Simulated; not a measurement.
# Ir4Ge8Tb4, r2SCAN: a self-consistent calculation at fixed positions

Program: an electronic-structure code (development build), plane waves with its own PAW datasets. The cell is a slab in vacuum. It was generated, and needn't be a real material.

## Input

Lengths are in Å, energies in eV and positions fractional. Keys for the starting density, mixing and convergence are left out.

```yaml
crystal:
  lattice:
    - [9.425092, 0.0, 0.0]
    - [-2.69098, 9.410228, 0.0]
    - [0.0, 0.0, 20.22925237]
  atoms:
    - { symbol: Ir, position: [0.429386, 0.584991, 0.54386811] }
    - { symbol: Ir, position: [0.736583, 0.215225, 0.47775503] }
    - { symbol: Ir, position: [0.880362, 0.799759, 0.54730942] }
    - { symbol: Ir, position: [0.352243, 0.960578, 0.46636872] }
    - { symbol: Ge, position: [0.676351, 0.735422, 0.46855687] }
    - { symbol: Ge, position: [0.507392, 0.1928, 0.49697019] }
    - { symbol: Ge, position: [0.450467, 0.423294, 0.44466679] }
    - { symbol: Ge, position: [0.614161, 0.980728, 0.4201836] }
    - { symbol: Ge, position: [0.263197, 0.722473, 0.53611627] }
    - { symbol: Ge, position: [0.043987, 0.658463, 0.5798164] }
    - { symbol: Tb, position: [0.101212, 0.404708, 0.50772843] }
    - { symbol: Tb, position: [0.015674, 0.762107, 0.42188233] }
    - { symbol: Ge, position: [0.183272, 0.139619, 0.42020848] }
    - { symbol: Ge, position: [0.912443, 0.040177, 0.50019938] }
    - { symbol: Tb, position: [0.549182, 0.923757, 0.5536256] }
    - { symbol: Tb, position: [0.736996, 0.497833, 0.52106647] }
kpoints:
  mp_grid: { grid: [2, 2, 1], shift: [0.0, 0.0, 0.0] }
magnetization:
  spin_polarized: false
scf:
  occupations: { method: fermi_dirac }
hamiltonian:
  pseudopotentials: { kind: paw }
  xc: r2scan
efield:
  axis: 3
  dipole_correction: true
basis:
  ecutwfc: 500
```

## Result

- Free energy: -122016.3112 eV per cell, -7626.0194 eV per atom (its zero depends on the PAW datasets)
- Energy extrapolated to zero smearing: -122015.8855 eV per cell
- Valence electrons: 256
- k-points at the start of the run: 4
- Spin: not polarised

Electrons near each atom are the smooth valence density's integral over a sphere (radii in Å: Ir 1.40, Ge 1.40, Tb 1.40). The spheres may overlap, only waves up to 11 Å⁻¹ are summed, and the values aren't ionic charges.

| Atom | Electrons |
|---|---|
| Ir 1 | 15.90 |
| Ir 2 | 16.11 |
| Ir 3 | 16.05 |
| Ir 4 | 15.98 |
| Ge 5 | 12.98 |
| Ge 6 | 13.44 |
| Ge 7 | 12.69 |
| Ge 8 | 12.83 |
| Ge 9 | 13.37 |
| Ge 10 | 13.21 |
| Tb 11 | 16.67 |
| Tb 12 | 16.71 |
| Ge 13 | 12.52 |
| Ge 14 | 12.77 |
| Tb 15 | 16.90 |
| Tb 16 | 16.83 |

Long-wave Fourier components of the smooth valence density, as the integral over the cell of the density times exp(-iG·r), in electrons:

| h k l | d, Å | Re | Im |
|---|---|---|---|
| 0 0 1 | 20.229 | -241 | -6.86 |
| 0 0 2 | 10.115 | 200 | 10.6 |
| 0 1 0 | 9.410 | 11.7 | 34.3 |
| 1 0 0 | 9.062 | -13.8 | 13.1 |
| 0 1 1 | 8.532 | -24.0 | -44.9 |
| 0 1 -1 | 8.532 | 4.65 | -15.2 |
| 1 0 1 | 8.270 | 12.7 | -11.1 |
| 1 0 -1 | 8.270 | 16.6 | -16.4 |
| 1 -1 0 | 7.665 | -11.8 | -7.49 |
| 1 -1 1 | 7.168 | 4.28 | -3.11 |
| 1 -1 -1 | 7.168 | 18.5 | 14.5 |
| 0 1 2 | 6.890 | 30.5 | 44.3 |
| 0 1 -2 | 6.890 | -21.6 | -7.37 |
| 1 0 2 | 6.749 | -13.1 | 10.7 |

This state isn't known to be the ground state. Spin polarisation was switched off, and a magnetic state may lie much lower.
